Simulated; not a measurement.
# Pt4Si4Ho2, PBE: a self-consistent calculation at fixed positions

Program: an electronic-structure code (development build), plane waves with its own PAW datasets. The cell is a known structure type with other elements put in, at an estimated volume. It was generated, and needn't be a real material.

## Input

Lengths are in Å, energies in eV and positions fractional. Keys for the starting density, mixing and convergence are left out.

```yaml
crystal:
  lattice:
    - [0.0, 4.18025042, 0.0]
    - [8.36050084, 0.0, 0.0]
    - [2.09012571, 2.09012571, -5.03539347]
  atoms:
    - { symbol: Pt, position: [0.75, 0.125, 0.5] }
    - { symbol: Pt, position: [0.75, 0.625, 0.5] }
    - { symbol: Pt, position: [0.25, 0.375, 0.5] }
    - { symbol: Pt, position: [0.25, 0.875, 0.5] }
    - { symbol: Si, position: [0.3887, 0.19435, 0.2226] }
    - { symbol: Si, position: [0.3887, 0.69435, 0.2226] }
    - { symbol: Si, position: [0.6113, 0.30565, 0.7774] }
    - { symbol: Si, position: [0.6113, 0.80565, 0.7774] }
    - { symbol: Ho, position: [0.0, 0.0, 0.0], spin: 4.0 }
    - { symbol: Ho, position: [0.0, 0.5, 0.0], spin: 4.0 }
kpoints:
  mp_grid: { grid: [5, 3, 4], shift: [0.5, 0.5, 0.0] }
magnetization:
  spin_polarized: true
scf:
  occupations: { method: fermi_dirac }
hamiltonian:
  pseudopotentials: { kind: paw }
  xc: pbe
basis:
  ecutwfc: 420
```

## Result

- Free energy: -75283.7117 eV per cell, -7528.3712 eV per atom (its zero depends on the PAW datasets)
- Energy extrapolated to zero smearing: -75283.5376 eV per cell
- Valence electrons: 130
- k-points at the start of the run: 31
- Spin: collinear
- Total spin moment of the cell: about 7.3 μB

Electrons near each atom are the smooth valence density's integral over a sphere (radii in Å: Pt 1.40, Si 1.40, Ho 1.40). The spheres may overlap, only waves up to 11 Å⁻¹ are summed, and the values aren't ionic charges. The spin moments are the program's own, from other spheres that don't overlap.

| Atom | Electrons | Spin moment, μB |
|---|---|---|
| Pt 1 | 17.12 | 0.01 |
| Pt 2 | 17.12 | 0.01 |
| Pt 3 | 17.12 | 0.01 |
| Pt 4 | 17.12 | 0.01 |
| Si 5 | 3.77 | 0.00 |
| Si 6 | 3.77 | 0.00 |
| Si 7 | 3.77 | 0.00 |
| Si 8 | 3.77 | 0.00 |
| Ho 9 | 18.84 | 3.60 |
| Ho 10 | 18.84 | 3.60 |

Long-wave Fourier components of the smooth valence density, as its integral over the cell times exp(-iG·r), in electrons:

| h k l | d, Å | Re | Im |
|---|---|---|---|
| 0 0 1 | 5.035 | -22.8 | 0.00 |
| 0 2 1 | 3.861 | 25.6 | 0.00 |
| 1 0 0 | 3.861 | 25.6 | 0.00 |
| 1 0 1 | 3.861 | 25.6 | 0.00 |
| 0 2 0 | 3.861 | 25.6 | 0.00 |
| 1 -2 0 | 2.956 | -12.1 | 0.00 |
| 1 2 1 | 2.956 | -12.1 | 0.00 |
| 0 2 2 | 2.617 | 25.5 | 0.00 |
| 1 0 2 | 2.617 | 25.5 | 0.00 |
| 1 0 -1 | 2.617 | 25.5 | 0.00 |
| 0 2 -1 | 2.617 | 25.5 | 0.00 |
| 1 2 2 | 2.549 | 60.7 | 0.00 |
| 1 -2 -1 | 2.549 | 60.7 | 0.00 |
| 1 2 0 | 2.549 | 60.7 | 0.00 |

This state isn't known to be the ground state. An open f shell has many self-consistent states, and a run often ends in a higher one.
